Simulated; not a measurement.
# Er10Ge6, revPBE: a self-consistent calculation at fixed positions

Program: an electronic-structure code (development build), plane waves with its own PAW datasets. The cell is disordered. It was generated, and needn't be a real material.

## Input

Lengths are in Å, energies in eV and positions fractional. Keys for the starting density, mixing and convergence are left out.

```yaml
crystal:
  lattice:
    - [6.971143, -0.662353, 1.643137]
    - [0.486558, 6.834638, -0.20752]
    - [-0.767408, -1.457474, 7.89194]
  atoms:
    - { symbol: Er, position: [0.385971, 0.638207, 0.788378] }
    - { symbol: Er, position: [0.947816, 0.643726, 0.707] }
    - { symbol: Er, position: [0.592387, 0.28513, 0.493835] }
    - { symbol: Er, position: [0.957442, 0.254877, 0.861298] }
    - { symbol: Ge, position: [0.670285, 0.829129, 0.59118] }
    - { symbol: Ge, position: [0.808629, 0.929573, 0.993492] }
    - { symbol: Ge, position: [0.170854, 0.9736, 0.948984] }
    - { symbol: Ge, position: [0.628911, 0.535405, 0.981625] }
    - { symbol: Ge, position: [0.2127, 0.347376, 0.576112] }
    - { symbol: Ge, position: [0.975952, 0.271956, 0.407335] }
    - { symbol: Er, position: [0.283642, 0.468104, 0.236249] }
    - { symbol: Er, position: [0.536789, 0.859705, 0.254389] }
    - { symbol: Er, position: [0.525227, 0.138346, 0.890002] }
    - { symbol: Er, position: [0.265971, 0.964159, 0.607178] }
    - { symbol: Er, position: [0.831038, 0.51753, 0.235949] }
    - { symbol: Er, position: [0.095364, 0.889023, 0.265512] }
kpoints:
  mp_grid: { grid: [3, 3, 3], shift: [0.5, 0.0, 0.5] }
magnetization:
  spin_polarized: false
scf:
  occupations: { method: fermi_dirac, width: 0.0372 }
  lower_state_search: "off"
hamiltonian:
  pseudopotentials: { kind: paw }
  xc: revpbe
basis:
  ecutwfc: 420
```

## Result

- Free energy: -146737.4334 eV per cell, -9171.0896 eV per atom (its zero depends on the PAW datasets)
- Energy extrapolated to zero smearing: -146736.8564 eV per cell
- Valence electrons: 304
- k-points at the start of the run: 14
- Spin: not polarised

Electrons near each atom are the smooth valence density's integral over a sphere (radii in Å: Er 1.40, Ge 1.40). The spheres may overlap, only waves up to 11 Å⁻¹ are summed, and the values aren't ionic charges.

| Atom | Electrons |
|---|---|
| Er 1 | 20.17 |
| Er 2 | 20.18 |
| Er 3 | 20.14 |
| Er 4 | 20.15 |
| Ge 5 | 12.95 |
| Ge 6 | 13.03 |
| Ge 7 | 13.26 |
| Ge 8 | 13.18 |
| Ge 9 | 13.36 |
| Ge 10 | 13.24 |
| Er 11 | 20.06 |
| Er 12 | 20.20 |
| Er 13 | 20.15 |
| Er 14 | 20.28 |
| Er 15 | 20.20 |
| Er 16 | 20.17 |

Long-wave Fourier components of the smooth valence density, as its integral over the cell times exp(-iG·r), in electrons:

| h k l | d, Å | Re | Im |
|---|---|---|---|
| 0 0 1 | 7.787 | -2.10 | 10.8 |
| 1 0 0 | 7.114 | -1.28 | -5.26 |
| 0 1 0 | 6.692 | -0.54 | 5.68 |
| 0 1 -1 | 5.718 | -0.47 | -0.86 |
| 1 0 1 | 5.678 | 6.81 | 11.2 |
| 1 0 -1 | 4.910 | -7.14 | 20.7 |
| 1 1 0 | 4.880 | -4.11 | -21.7 |
| 1 -1 0 | 4.869 | -7.34 | -8.37 |
| 1 -1 1 | 4.704 | 13.4 | -0.02 |
| 0 1 1 | 4.610 | 14.6 | 19.0 |
| 1 1 -1 | 4.245 | 20.3 | -0.88 |
| 1 1 1 | 4.033 | 15.6 | -2.97 |
| 0 0 2 | 3.894 | -28.8 | 16.6 |
| 0 1 -2 | 3.732 | -5.30 | -62.4 |

This state isn't known to be the ground state.
